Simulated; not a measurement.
# K2P2Cu2, a composed functional: a self-consistent calculation at fixed positions

Program: an electronic-structure code (development build), plane waves with its own PAW datasets. The cell is a known structure type with other elements put in, at an estimated volume. It was generated, and needn't be a real material.

## Input

Lengths are in Å, energies in eV and positions fractional. Keys for the starting density, mixing and convergence are left out.

```yaml
crystal:
  lattice:
    - [4.254154, 0.0, 0.0]
    - [0.0, 4.254154, 0.0]
    - [0.0, 0.0, 7.65149]
  atoms:
    - { symbol: K, position: [0.0, 0.5, 0.644] }
    - { symbol: K, position: [0.5, 0.0, 0.356] }
    - { symbol: P, position: [0.0, 0.5, 0.182] }
    - { symbol: P, position: [0.5, 0.0, 0.818] }
    - { symbol: Cu, position: [0.0, 0.0, 0.0], spin: 1.0 }
    - { symbol: Cu, position: [0.5, 0.5, 0.0], spin: 1.0 }
kpoints:
  mp_grid: { grid: [3, 3, 1], shift: [0, 0, 0] }
magnetization:
  spin_polarized: true
scf:
  occupations: { method: fermi_dirac, width: 0.0563 }
hamiltonian:
  pseudopotentials: { kind: paw }
  xc:
    exchange: pbe
    correlation: pbe
    exx: { coeff: 0.491, omega: 0.228 }
basis:
  ecutwfc: 420
```

## Result

The hybrid ran on the mesh above. Its free energy and density were then corrected to a 4×4×3 mesh, by adding the change that a PBE run showed between the two meshes.

- Free energy: -17839.5429 eV per cell, -2973.2572 eV per atom (its zero depends on the PAW datasets)
- Valence electrons: 66
- k-points at the start of the run: 3
- Spin: collinear
- Total spin moment of the cell: about 0.4 μB

Electrons near each atom are the smooth valence density's integral over a sphere (radii in Å: K 1.40, P 1.39, Cu 1.40). The spheres may overlap, only waves up to 11 Å⁻¹ are summed, and the values aren't ionic charges. The spin moments are the program's own, from other spheres that don't overlap.

| Atom | Electrons | Spin moment, μB |
|---|---|---|
| K 1 | 7.85 | 0.00 |
| K 2 | 7.85 | 0.00 |
| P 3 | 4.36 | 0.11 |
| P 4 | 4.36 | 0.11 |
| Cu 5 | 18.46 | 0.04 |
| Cu 6 | 18.46 | 0.04 |

Long-wave Fourier components of the smooth valence density, as the integral over the cell of the density times exp(-iG·r), in electrons:

| h k l | d, Å | Re | Im |
|---|---|---|---|
| 0 0 1 | 7.652 | 30.2 | 0.00 |
| 0 0 2 | 3.826 | 25.4 | 0.00 |
| 0 1 1 | 3.718 | 0.00 | -4.56 |
| 0 1 -1 | 3.718 | 0.00 | 4.56 |
| 1 0 1 | 3.718 | 0.00 | 4.56 |
| 1 0 -1 | 3.718 | 0.00 | -4.56 |
| 1 1 0 | 3.008 | 15.6 | 0.00 |
| 1 -1 0 | 3.008 | 15.6 | 0.00 |
| 0 1 2 | 2.845 | 0.00 | 11.5 |
| 0 1 -2 | 2.845 | 0.00 | -11.5 |
| 1 0 2 | 2.845 | 0.00 | -11.5 |
| 1 0 -2 | 2.845 | 0.00 | 11.5 |
| 1 1 1 | 2.800 | 33.1 | 0.00 |
| 1 1 -1 | 2.800 | 33.1 | 0.00 |

This state isn't known to be the ground state. The atoms' spin moments are those before the correction to the finer mesh.
